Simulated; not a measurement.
# Mn2O2, PBE: a self-consistent calculation at fixed positions

Program: an electronic-structure code (development build), plane waves with its own PAW datasets. The cell is a known structure type with other elements put in, then strained and with its atoms displaced. It was generated, and needn't be a real material.

## Input

Lengths are in Å, energies in eV and positions fractional. Keys for the starting density, mixing and convergence are left out.

```yaml
crystal:
  lattice:
    - [2.377827, 1.689088, -0.003014]
    - [2.411552, -1.735239, 0.035304]
    - [0.83434, 0.048251, -5.095868]
  atoms:
    - { symbol: Mn, position: [0.453289, 0.93982, 0.031071] }
    - { symbol: Mn, position: [0.059901, 0.413292, 0.47832] }
    - { symbol: O, position: [0.425842, 0.604668, 0.770471] }
    - { symbol: O, position: [0.64841, 0.491824, 0.255848] }
kpoints:
  mp_grid: { grid: [7, 6, 4], shift: [0.5, 0.5, 0.5] }
magnetization:
  spin_polarized: false
scf:
  occupations: { method: fermi_dirac }
  lower_state_search: "off"
hamiltonian:
  pseudopotentials: { kind: paw }
  xc: pbe
basis:
  ecutwfc: 420
```

## Result

- Free energy: -8928.9834 eV per cell, -2232.2458 eV per atom (its zero depends on the PAW datasets)
- Energy extrapolated to zero smearing: -8928.8593 eV per cell
- Valence electrons: 42
- k-points at the start of the run: 84
- Spin: not polarised

Electrons near each atom are the smooth valence density's integral over a sphere (radii in Å: Mn 1.40, O 0.95). The spheres may overlap, only waves up to 11 Å⁻¹ are summed, and the values aren't ionic charges.

| Atom | Electrons |
|---|---|
| Mn 1 | 15.65 |
| Mn 2 | 15.17 |
| O 3 | 5.66 |
| O 4 | 5.90 |

Long-wave Fourier components of the smooth valence density, as its integral over the cell times exp(-iG·r), in electrons:

| h k l | d, Å | Re | Im |
|---|---|---|---|
| 0 0 1 | 5.100 | 0.36 | -4.30 |
| 0 1 0 | 2.804 | -6.73 | 1.00 |
| 1 0 0 | 2.744 | -6.32 | -4.95 |
| 0 0 2 | 2.550 | 9.93 | 0.32 |
| 0 1 1 | 2.537 | 13.5 | 8.65 |
| 1 0 1 | 2.533 | -13.8 | -0.20 |
| 0 1 -1 | 2.384 | 17.7 | 7.85 |
| 1 1 0 | 2.365 | -9.59 | -10.5 |
| 1 0 -1 | 2.315 | -19.8 | 0.97 |
| 1 1 1 | 2.285 | -1.11 | -0.14 |
| 1 1 -1 | 2.029 | 4.88 | -6.64 |
| 1 0 2 | 1.977 | 4.47 | -1.89 |
| 0 1 2 | 1.960 | 7.08 | -7.86 |
| 1 1 2 | 1.886 | -17.3 | -1.54 |

This state isn't known to be the ground state.
